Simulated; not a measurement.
# Os6W2, a composed functional: a self-consistent calculation at fixed positions

Program: an electronic-structure code (development build), plane waves with its own PAW datasets. The cell is a known structure type with other elements put in, then strained and with its atoms displaced. It was generated, and needn't be a real material.

## Input

Lengths are in Å, energies in eV and positions fractional. Keys for the starting density, mixing and convergence are left out.

```yaml
crystal:
  lattice:
    - [5.359741, 0.198458, 0.085582]
    - [-2.508001, 4.573837, -0.04533]
    - [0.06836, -0.002341, 4.396509]
  atoms:
    - { symbol: Os, position: [0.82582, 0.695178, 0.237702] }
    - { symbol: Os, position: [0.180443, 0.778673, 0.772823] }
    - { symbol: Os, position: [0.359517, 0.228919, 0.251892] }
    - { symbol: Os, position: [0.182372, 0.30989, 0.700429] }
    - { symbol: Os, position: [0.803311, 0.129138, 0.29715] }
    - { symbol: Os, position: [0.639649, 0.849936, 0.800817] }
    - { symbol: W, position: [0.362525, 0.677661, 0.283717] }
    - { symbol: W, position: [0.678271, 0.358486, 0.737636] }
kpoints:
  mp_grid: { grid: [2, 2, 3], shift: [0, 0, 0] }
magnetization:
  spin_polarized: false
scf:
  occupations: { method: fermi_dirac, width: 0.0355 }
hamiltonian:
  pseudopotentials: { kind: paw }
  xc:
    exchange: pbe
    correlation: pbe
    exx: { coeff: 0.383, omega: 0.183 }
basis:
  ecutwfc: 420
```

## Result

The hybrid ran on the mesh above. Its free energy and density were then corrected to a 4×4×4 mesh, by adding the change that a PBE run showed between the two meshes.

- Free energy: -89086.2241 eV per cell, -11135.7780 eV per atom (its zero depends on the PAW datasets)
- Valence electrons: 124
- k-points at the start of the run: 8
- Spin: not polarised

Electrons near each atom are the smooth valence density's integral over a sphere (radii in Å: Os 1.40, W 1.40). The spheres may overlap, only waves up to 11 Å⁻¹ are summed, and the values aren't ionic charges.

| Atom | Electrons |
|---|---|
| Os 1 | 15.60 |
| Os 2 | 15.55 |
| Os 3 | 15.66 |
| Os 4 | 15.64 |
| Os 5 | 15.68 |
| Os 6 | 15.76 |
| W 7 | 13.45 |
| W 8 | 12.96 |

Long-wave Fourier components of the smooth valence density, as its integral over the cell times exp(-iG·r), in electrons:

| h k l | d, Å | Re | Im |
|---|---|---|---|
| 1 0 0 | 4.794 | -7.20 | 1.70 |
| 0 1 0 | 4.663 | -0.25 | 2.43 |
| 1 -1 0 | 4.498 | 4.18 | 6.72 |
| 0 0 1 | 4.395 | -3.88 | -0.60 |
| 1 0 1 | 3.284 | 5.38 | 5.03 |
| 0 1 -1 | 3.203 | 4.56 | 10.8 |
| 1 0 -1 | 3.197 | -8.76 | 0.28 |
| 0 1 1 | 3.194 | -0.54 | 6.28 |
| 1 -1 1 | 3.188 | -1.49 | -12.3 |
| 1 -1 -1 | 3.100 | 1.95 | 4.37 |
| 1 1 0 | 2.778 | -3.41 | 6.98 |
| 2 -1 0 | 2.673 | -2.44 | -3.50 |
| 1 -2 0 | 2.606 | -1.69 | 16.1 |
| 2 0 0 | 2.397 | -25.1 | 0.48 |

This state isn't known to be the ground state.
